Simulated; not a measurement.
# HgO2K2, a composed functional: a self-consistent calculation at fixed positions

Program: an electronic-structure code (development build), plane waves with its own PAW datasets. The cell matches entry 1540108 of the Crystallography Open Database, at 1.023 times its volume per atom.

## Input

Lengths are in Å, energies in eV and positions fractional. Keys for the starting density, mixing and convergence are left out.

```yaml
crystal:
  lattice:
    - [0.0, 3.950066, 0.0]
    - [3.950066, 0.0, 0.0]
    - [1.975033, 1.975033, -7.04059]
  atoms:
    - { symbol: Hg, position: [0.0, 0.0, 0.0] }
    - { symbol: O, position: [0.1399, 0.1399, 0.7202] }
    - { symbol: O, position: [0.8601, 0.8601, 0.2798] }
    - { symbol: K, position: [0.3302, 0.3302, 0.3396] }
    - { symbol: K, position: [0.6698, 0.6698, 0.6604] }
kpoints:
  mp_grid: { grid: [5, 5, 3], shift: [0.5, 0.5, 0.0] }
magnetization:
  spin_polarized: false
scf:
  occupations: { method: fermi_dirac, width: 0.0308 }
  lower_state_search: "off"
hamiltonian:
  pseudopotentials: { kind: paw }
  xc: { exchange: { pbe: 0.18, b88: 0.82 }, correlation: lda }
basis:
  ecutwfc: 420
```

## Result

- Free energy: -18219.9185 eV per cell, -3643.9837 eV per atom (its zero depends on the PAW datasets)
- Energy extrapolated to zero smearing: -18219.9185 eV per cell
- Valence electrons: 50
- k-points at the start of the run: 24
- Spin: not polarised

Electrons near each atom are the smooth valence density's integral over a sphere (radii in Å: Hg 1.40, O 0.95, K 1.40). The spheres may overlap, only waves up to 11 Å⁻¹ are summed, and the values aren't ionic charges.

| Atom | Electrons |
|---|---|
| Hg 1 | 18.88 |
| O 2 | 5.62 |
| O 3 | 5.62 |
| K 4 | 7.87 |
| K 5 | 7.87 |

Long-wave Fourier components of the smooth valence density, as its integral over the cell times exp(-iG·r), in electrons:

| h k l | d, Å | Re | Im |
|---|---|---|---|
| 0 0 1 | 7.041 | 7.49 | 0.00 |
| 0 1 0 | 3.803 | 15.4 | 0.00 |
| 0 1 1 | 3.803 | 15.4 | 0.00 |
| 1 0 0 | 3.803 | 15.4 | 0.00 |
| 1 0 1 | 3.803 | 15.4 | 0.00 |
| 0 0 2 | 3.520 | -0.53 | 0.00 |
| 0 1 2 | 3.022 | 14.7 | 0.00 |
| 0 1 -1 | 3.022 | 14.7 | 0.00 |
| 1 0 2 | 3.022 | 14.7 | 0.00 |
| 1 0 -1 | 3.022 | 14.7 | 0.00 |
| 1 1 1 | 2.793 | 29.7 | 0.00 |
| 1 -1 0 | 2.793 | 29.7 | 0.00 |
| 1 1 0 | 2.596 | 4.63 | 0.00 |
| 1 1 2 | 2.596 | 4.63 | 0.00 |

This state isn't known to be the ground state.
